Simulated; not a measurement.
# Mn3Co3As3, r2SCAN: a self-consistent calculation at fixed positions

Program: an electronic-structure code (development build), plane waves with its own PAW datasets. The cell is a known structure type with other elements put in, then strained and with its atoms displaced. It was generated, and needn't be a real material.

## Input

Lengths are in Å, energies in eV and positions fractional. Keys for the starting density, mixing and convergence are left out.

```yaml
crystal:
  lattice:
    - [6.315536, -0.041915, 0.005107]
    - [-3.194067, 5.50741, -0.004937]
    - [0.002833, -0.001527, 3.583872]
  atoms:
    - { symbol: Mn, position: [0.612049, 0.001083, 0.484616] }
    - { symbol: Mn, position: [0.421123, 0.387064, 0.539297] }
    - { symbol: Mn, position: [0.9888, 0.601712, 0.510676] }
    - { symbol: Co, position: [0.241424, 0.996533, 0.07855] }
    - { symbol: Co, position: [0.68711, 0.724558, 0.98556] }
    - { symbol: Co, position: [0.031707, 0.263117, 0.967453] }
    - { symbol: As, position: [0.009638, 0.989509, 0.513388] }
    - { symbol: As, position: [0.336009, 0.661583, 0.987828] }
    - { symbol: As, position: [0.641057, 0.326774, 0.007795] }
kpoints:
  mp_grid: { grid: [4, 4, 5], shift: [0.0, 0.5, 0.5] }
magnetization:
  spin_polarized: false
scf:
  occupations: { method: fermi_dirac }
  lower_state_search: "off"
hamiltonian:
  pseudopotentials: { kind: paw }
  xc: r2scan
basis:
  ecutwfc: 500
```

## Result

- Free energy: -41695.6763 eV per cell, -4632.8529 eV per atom (its zero depends on the PAW datasets)
- Energy extrapolated to zero smearing: -41695.3836 eV per cell
- Valence electrons: 141
- k-points at the start of the run: 40
- Spin: not polarised

Electrons near each atom are the smooth valence density's integral over a sphere (radii in Å: Mn 1.40, Co 1.39, As 1.40). The spheres may overlap, only waves up to 11 Å⁻¹ are summed, and the values aren't ionic charges.

| Atom | Electrons |
|---|---|
| Mn 1 | 14.33 |
| Mn 2 | 14.64 |
| Mn 3 | 14.36 |
| Co 4 | 17.10 |
| Co 5 | 17.13 |
| Co 6 | 16.80 |
| As 7 | 14.73 |
| As 8 | 14.68 |
| As 9 | 14.44 |

Long-wave Fourier components of the smooth valence density, as the integral over the cell of the density times exp(-iG·r), in electrons:

| h k l | d, Å | Re | Im |
|---|---|---|---|
| 1 -1 0 | 5.505 | 11.9 | -1.48 |
| 0 1 0 | 5.486 | 4.31 | -0.24 |
| 1 0 0 | 5.442 | -0.50 | -2.89 |
| 0 0 1 | 3.584 | 16.2 | 1.25 |
| 1 -2 0 | 3.183 | 6.67 | -1.54 |
| 2 -1 0 | 3.158 | -2.31 | 0.81 |
| 1 1 0 | 3.147 | 3.88 | -7.15 |
| 1 -1 1 | 3.006 | -6.74 | 12.0 |
| 0 1 -1 | 3.002 | -7.93 | 9.06 |
| 1 -1 -1 | 3.001 | 9.77 | 2.69 |
| 0 1 1 | 2.999 | -4.59 | -9.57 |
| 1 0 1 | 2.994 | -10.9 | -3.09 |
| 1 0 -1 | 2.992 | -3.62 | -6.56 |
| 2 -2 0 | 2.752 | -3.91 | 0.17 |

This state isn't known to be the ground state. Spin polarisation was switched off, and a magnetic state may lie much lower.
